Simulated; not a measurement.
# Tl3Se3As, a composed functional: a self-consistent calculation at fixed positions

Program: an electronic-structure code (development build), plane waves with its own PAW datasets. The cell is a slab in vacuum. It was generated, and needn't be a real material.

## Input

Lengths are in Å, energies in eV and positions fractional. Keys for the starting density, mixing and convergence are left out.

```yaml
crystal:
  lattice:
    - [5.998153, 0.0, 0.0]
    - [-1.632492, -6.047636, 0.0]
    - [0.0, 0.0, 20.53346596]
  atoms:
    - { symbol: Tl, position: [0.122589, 0.135257, 0.41395837] }
    - { symbol: Tl, position: [0.890819, 0.26035, 0.58187956] }
    - { symbol: Tl, position: [0.272579, 0.862828, 0.58604164] }
    - { symbol: Se, position: [0.381518, 0.384102, 0.53240782] }
    - { symbol: Se, position: [0.561858, 0.932826, 0.42671976] }
    - { symbol: Se, position: [0.947247, 0.581191, 0.4294534] }
    - { symbol: As, position: [0.598557, 0.592963, 0.45629536] }
kpoints:
  mp_grid: { grid: [3, 3, 1], shift: [0.0, 0.0, 0.0] }
magnetization:
  spin_polarized: false
scf:
  occupations: { method: fermi_dirac, width: 0.0316 }
  lower_state_search: "off"
hamiltonian:
  pseudopotentials: { kind: paw }
  xc:
    exchange: { pbe: { weight: 1.0, kappa: 1.174, mu: 0.2732 } }
    correlation: pbesol
efield:
  axis: 3
  dipole_correction: true
  amplitude: 0.102
basis:
  ecutwfc: 420
```

## Result

- Free energy: -56103.9921 eV per cell, -8014.8560 eV per atom (its zero depends on the PAW datasets)
- Energy extrapolated to zero smearing: -56103.9844 eV per cell
- Valence electrons: 102
- k-points at the start of the run: 5
- Spin: not polarised

Electrons near each atom are the smooth valence density's integral over a sphere (radii in Å: Tl 1.40, Se 1.40, As 1.40). The spheres may overlap, only waves up to 11 Å⁻¹ are summed, and the values aren't ionic charges.

| Atom | Electrons |
|---|---|
| Tl 1 | 11.18 |
| Tl 2 | 11.15 |
| Tl 3 | 11.12 |
| Se 4 | 15.10 |
| Se 5 | 14.99 |
| Se 6 | 15.09 |
| As 7 | 14.46 |

Long-wave Fourier components of the smooth valence density, as the integral over the cell of the density times exp(-iG·r), in electrons:

| h k l | d, Å | Re | Im |
|---|---|---|---|
| 0 0 1 | 20.534 | -91.4 | -8.47 |
| 0 0 2 | 10.267 | 63.2 | 15.3 |
| 0 0 3 | 6.845 | -26.8 | -19.1 |
| 0 1 0 | 6.048 | -7.83 | -0.01 |
| 0 1 1 | 5.801 | 15.7 | -0.08 |
| 0 1 -1 | 5.801 | 2.74 | 0.02 |
| 1 0 0 | 5.791 | -6.62 | -3.14 |
| 1 0 1 | 5.574 | 14.5 | 2.69 |
| 1 0 -1 | 5.574 | 1.14 | 2.32 |
| 0 1 2 | 5.211 | -24.9 | -0.04 |
| 0 1 -2 | 5.211 | -0.31 | 0.06 |
| 0 0 4 | 5.133 | -7.34 | 19.2 |
| 1 0 2 | 5.044 | -23.1 | -1.44 |
| 1 0 -2 | 5.044 | 1.52 | -0.60 |

This state isn't known to be the ground state.
